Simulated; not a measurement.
# Mg4Bi4Ca2, revPBE: a self-consistent calculation at fixed positions

Program: an electronic-structure code (development build), plane waves with its own PAW datasets. The cell is a slab in vacuum. It was generated, and needn't be a real material.

## Input

Lengths are in Å, energies in eV and positions fractional. Keys for the starting density, mixing and convergence are left out.

```yaml
crystal:
  lattice:
    - [4.674994, 0.0, 0.0]
    - [-0.013752, 7.693399, 0.0]
    - [0.0, 0.0, 17.632263]
  atoms:
    - { symbol: Mg, position: [0.721258, 0.619435, 0.190291] }
    - { symbol: Mg, position: [0.244708, 0.632612, 0.417672] }
    - { symbol: Mg, position: [0.735915, 0.365981, 0.040676] }
    - { symbol: Mg, position: [0.217527, 0.388529, 0.277025] }
    - { symbol: Bi, position: [0.798884, 0.21303, 0.194229] }
    - { symbol: Bi, position: [0.280285, 0.254198, 0.415106] }
    - { symbol: Bi, position: [0.831449, 0.78782, 0.041027] }
    - { symbol: Bi, position: [0.285941, 0.737547, 0.265728] }
    - { symbol: Ca, position: [0.291398, 0.019405, 0.112323] }
    - { symbol: Ca, position: [0.801119, 0.023497, 0.348763] }
kpoints:
  mp_grid: { grid: [4, 3, 1], shift: [0.5, 0.0, 0.0] }
magnetization:
  spin_polarized: false
scf:
  occupations: { method: methfessel_paxton, width: 0.2041 }
  lower_state_search: "off"
hamiltonian:
  pseudopotentials: { kind: paw }
  xc: revpbe
basis:
  ecutwfc: 420
```

## Result

- Free energy: -60973.9030 eV per cell, -6097.3903 eV per atom (its zero depends on the PAW datasets)
- Energy extrapolated to zero smearing: -60973.9019 eV per cell
- Valence electrons: 120
- k-points at the start of the run: 6
- Spin: not polarised

Electrons near each atom are the smooth valence density's integral over a sphere (radii in Å: Mg 1.40, Bi 1.40, Ca 1.40). The spheres may overlap, only waves up to 11 Å⁻¹ are summed, and the values aren't ionic charges.

| Atom | Electrons |
|---|---|
| Mg 1 | 8.93 |
| Mg 2 | 8.76 |
| Mg 3 | 8.67 |
| Mg 4 | 9.05 |
| Bi 5 | 13.04 |
| Bi 6 | 12.97 |
| Bi 7 | 12.85 |
| Bi 8 | 13.09 |
| Ca 9 | 8.42 |
| Ca 10 | 8.39 |

Long-wave Fourier components of the smooth valence density, as its integral over the cell times exp(-iG·r), in electrons:

| h k l | d, Å | Re | Im |
|---|---|---|---|
| 0 0 1 | 17.632 | 9.81 | -80.1 |
| 0 0 2 | 8.816 | -9.80 | -1.09 |
| 0 1 0 | 7.693 | -3.84 | -2.18 |
| 0 1 1 | 7.051 | 1.65 | 12.1 |
| 0 1 -1 | 7.051 | 6.82 | 6.57 |
| 0 0 3 | 5.877 | 8.17 | -15.7 |
| 0 1 2 | 5.797 | 6.84 | -3.86 |
| 0 1 -2 | 5.797 | -1.26 | 4.65 |
| 1 0 0 | 4.675 | 4.45 | -1.68 |
| 0 1 3 | 4.670 | -5.06 | -0.44 |
| 0 1 -3 | 4.670 | 7.06 | 15.9 |
| 1 0 1 | 4.519 | -1.33 | 31.6 |
| 1 0 -1 | 4.519 | 9.25 | 35.3 |
| 0 0 4 | 4.408 | 6.07 | 2.83 |

This state isn't known to be the ground state.
